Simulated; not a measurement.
# Ti2O4, a composed functional: a self-consistent calculation at fixed positions

Program: an electronic-structure code (development build), plane waves with its own PAW datasets. The cell is strained, with displaced atoms. It was generated, and needn't be a real material.

## Input

Lengths are in Å, energies in eV and positions fractional. Keys for the starting density, mixing and convergence are left out.

```yaml
crystal:
  lattice:
    - [4.627865, 0.027152, 0.030911]
    - [0.027152, 4.56704, -0.008604]
    - [0.019918, -0.005544, 2.960409]
  atoms:
    - { symbol: Ti, position: [0.007789, 0.993025, 0.006579], spin: 1.0 }
    - { symbol: Ti, position: [0.503817, 0.510721, 0.487005], spin: 1.0 }
    - { symbol: O, position: [0.275089, 0.290417, 0.010765] }
    - { symbol: O, position: [0.221097, 0.769812, 0.519292] }
    - { symbol: O, position: [0.714844, 0.715538, 0.01114] }
    - { symbol: O, position: [0.777766, 0.242949, 0.522571] }
kpoints:
  mp_grid: { grid: [2, 2, 4], shift: [0, 0, 0] }
magnetization:
  spin_polarized: true
scf:
  occupations: { method: fermi_dirac }
hamiltonian:
  pseudopotentials: { kind: paw }
  xc: { preset: r2scan0, exx: 0.072 }
basis:
  ecutwfc: 500
```

## Result

The hybrid ran on the mesh above. Its free energy and density were then corrected to a 4×4×6 mesh, by adding the change that an r2SCAN run showed between the two meshes.

- Free energy: -7289.8444 eV per cell, -1214.9741 eV per atom (its zero depends on the PAW datasets)
- Valence electrons: 48
- k-points at the start of the run: 12
- Spin: collinear, with every site's spin moment under 0.01 μB

Electrons near each atom are the smooth valence density's integral over a sphere (radii in Å: Ti 1.40, O 0.95). The spheres may overlap, only waves up to 11 Å⁻¹ are summed, and the values aren't ionic charges.

| Atom | Electrons |
|---|---|
| Ti 1 | 11.66 |
| Ti 2 | 12.39 |
| O 3 | 5.78 |
| O 4 | 5.85 |
| O 5 | 5.82 |
| O 6 | 5.80 |

Long-wave Fourier components of the smooth valence density, as its integral over the cell times exp(-iG·r), in electrons:

| h k l | d, Å | Re | Im |
|---|---|---|---|
| 1 0 0 | 4.627 | -0.16 | -0.28 |
| 0 1 0 | 4.567 | -1.63 | 0.98 |
| 1 1 0 | 3.270 | 15.7 | -1.20 |
| 1 -1 0 | 3.231 | 15.1 | -0.31 |
| 0 0 1 | 2.960 | 0.06 | -0.31 |
| 1 0 1 | 2.509 | 9.27 | 0.08 |
| 0 1 -1 | 2.488 | 9.49 | -0.56 |
| 0 1 1 | 2.480 | 9.74 | 0.37 |
| 1 0 -1 | 2.478 | 9.30 | -1.00 |
| 2 0 0 | 2.314 | -2.36 | -1.32 |
| 0 2 0 | 2.283 | -2.42 | 0.54 |
| 1 1 1 | 2.202 | -13.2 | 1.31 |
| 1 -1 1 | 2.196 | 13.6 | -2.09 |
| 1 1 -1 | 2.187 | -13.1 | -0.08 |

This state isn't known to be the ground state. A hybrid can settle in a wrong state on a partly filled d or f shell, so these values are doubtful.
